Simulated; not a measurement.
# Zr2Ir4, PBEsol: a self-consistent calculation at fixed positions

Program: an electronic-structure code (development build), plane waves with its own PAW datasets. The cell matches entry 1522490 of the Crystallography Open Database, at 1.047 times its volume per atom.

## Input

Lengths are in Å, energies in eV and positions fractional. Keys for the starting density, mixing and convergence are left out.

```yaml
crystal:
  lattice:
    - [0.0, 3.73634001, 3.73634001]
    - [3.73634001, 0.0, 3.73634001]
    - [3.73634001, 3.73634001, 0.0]
  atoms:
    - { symbol: Zr, position: [0.0, 0.0, 0.0] }
    - { symbol: Zr, position: [0.25, 0.25, 0.25] }
    - { symbol: Ir, position: [0.625, 0.625, 0.625], spin: 1, spin_axis: [0.70711, 0.70711, 0.0] }
    - { symbol: Ir, position: [0.125, 0.625, 0.625], spin: -1, spin_axis: [0.70711, 0.70711, 0.0] }
    - { symbol: Ir, position: [0.625, 0.625, 0.125], spin: 1, spin_axis: [0.70711, 0.70711, 0.0] }
    - { symbol: Ir, position: [0.625, 0.125, 0.625], spin: -1, spin_axis: [0.70711, 0.70711, 0.0] }
kpoints:
  mp_grid: { grid: [4, 4, 4], shift: [0.0, 0.0, 0.0] }
magnetization:
  noncollinear: true
  spin_orbit: false
scf:
  occupations: { method: fermi_dirac, width: 0.0709 }
hamiltonian:
  pseudopotentials: { kind: paw }
  xc: pbesol
basis:
  ecutwfc: 420
```

## Result

- Free energy: -55457.3081 eV per cell, -9242.8847 eV per atom (its zero depends on the PAW datasets)
- Energy extrapolated to zero smearing: -55457.2560 eV per cell
- Valence electrons: 92
- k-points at the start of the run: 64 (the crystal's symmetry wasn't imposed)
- Spin: spinor wavefunctions, with every site's spin moment under 0.01 μB

Electrons near each atom are the smooth valence density's integral over a sphere (radii in Å: Zr 1.40, Ir 1.40). The spheres may overlap, only waves up to 11 Å⁻¹ are summed, and the values aren't ionic charges.

| Atom | Electrons |
|---|---|
| Zr 1 | 9.91 |
| Zr 2 | 9.91 |
| Ir 3 | 16.16 |
| Ir 4 | 16.16 |
| Ir 5 | 16.16 |
| Ir 6 | 16.16 |

Long-wave Fourier components of the smooth valence density, as its integral over the cell times exp(-iG·r), in electrons:

| h k l | d, Å | Re | Im |
|---|---|---|---|
| 0 0 1 | 4.314 | -10.1 | 10.1 |
| 0 1 0 | 4.314 | -10.1 | 10.1 |
| 1 0 0 | 4.314 | -10.1 | 10.1 |
| 1 1 1 | 4.314 | -10.1 | -10.1 |
| 1 2 1 | 2.642 | 9.84 | 0.00 |
| 2 1 1 | 2.642 | 9.84 | 0.00 |
| 0 1 -1 | 2.642 | 9.84 | 0.00 |
| 1 0 -1 | 2.642 | 9.84 | 0.00 |
| 1 1 2 | 2.642 | 9.84 | 0.00 |
| 1 -1 0 | 2.642 | 9.84 | 0.00 |
| 0 1 2 | 2.253 | 13.7 | 13.7 |
| 0 2 1 | 2.253 | 13.7 | 13.7 |
| 1 0 2 | 2.253 | 13.7 | 13.7 |
| 1 2 2 | 2.253 | 13.7 | -13.7 |

This state isn't known to be the ground state.
